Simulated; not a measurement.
# Br6OsRb2, a composed functional: a self-consistent calculation at fixed positions

Program: an electronic-structure code (development build), plane waves with its own PAW datasets. The cell is a known structure type with other elements put in, at an estimated volume. It was generated, and needn't be a real material.

## Input

Lengths are in Å, energies in eV and positions fractional. Keys for the starting density, mixing and convergence are left out.

```yaml
crystal:
  lattice:
    - [0.0, 5.115065, 5.115065]
    - [5.115065, 0.0, 5.115065]
    - [5.115065, 5.115065, 0.0]
  atoms:
    - { symbol: Br, position: [0.762, 0.238, 0.238] }
    - { symbol: Br, position: [0.238, 0.762, 0.238] }
    - { symbol: Br, position: [0.238, 0.762, 0.762] }
    - { symbol: Br, position: [0.762, 0.238, 0.762] }
    - { symbol: Br, position: [0.238, 0.238, 0.762] }
    - { symbol: Br, position: [0.762, 0.762, 0.238] }
    - { symbol: Os, position: [0.0, 0.0, 0.0] }
    - { symbol: Rb, position: [0.25, 0.25, 0.25] }
    - { symbol: Rb, position: [0.75, 0.75, 0.75] }
kpoints:
  mp_grid: { grid: [2, 2, 2], shift: [0, 0, 0] }
magnetization:
  spin_polarized: false
scf:
  occupations: { method: fermi_dirac }
hamiltonian:
  pseudopotentials: { kind: paw }
  xc: { preset: r2scan0, exx: 0.4 }
basis:
  ecutwfc: 500
```

## Result

The hybrid ran on the mesh above. Its free energy and density were then corrected to a 3×3×3 mesh, by adding the change that an r2SCAN run showed between the two meshes.

- Free energy: -34706.7288 eV per cell, -3856.3032 eV per atom (its zero depends on the PAW datasets)
- Valence electrons: 76
- k-points at the start of the run: 3
- Spin: not polarised

Electrons near each atom are the smooth valence density's integral over a sphere (radii in Å: Br 1.40, Os 1.40, Rb 1.40). The spheres may overlap, only waves up to 11 Å⁻¹ are summed, and the values aren't ionic charges.

| Atom | Electrons |
|---|---|
| Br 1 | 6.18 |
| Br 2 | 6.18 |
| Br 3 | 6.18 |
| Br 4 | 6.18 |
| Br 5 | 6.18 |
| Br 6 | 6.18 |
| Os 7 | 14.91 |
| Rb 8 | 7.44 |
| Rb 9 | 7.44 |

Long-wave Fourier components of the smooth valence density, as its integral over the cell times exp(-iG·r), in electrons:

| h k l | d, Å | Re | Im |
|---|---|---|---|
| 0 1 0 | 5.906 | 16.0 | 0.00 |
| 1 0 0 | 5.906 | 16.0 | 0.00 |
| 1 1 1 | 5.906 | 16.0 | 0.00 |
| 0 0 1 | 5.906 | 16.0 | 0.00 |
| 0 1 1 | 5.115 | 10.2 | 0.00 |
| 1 0 1 | 5.115 | 10.2 | 0.00 |
| 1 1 0 | 5.115 | 10.2 | 0.00 |
| 1 2 1 | 3.617 | 13.2 | 0.00 |
| 1 -1 0 | 3.617 | 13.2 | 0.00 |
| 2 1 1 | 3.617 | 13.2 | 0.00 |
| 0 1 -1 | 3.617 | 13.2 | 0.00 |
| 1 0 -1 | 3.617 | 13.2 | 0.00 |
| 1 1 2 | 3.617 | 13.2 | 0.00 |
| 0 2 1 | 3.084 | 8.80 | 0.00 |

This state isn't known to be the ground state.
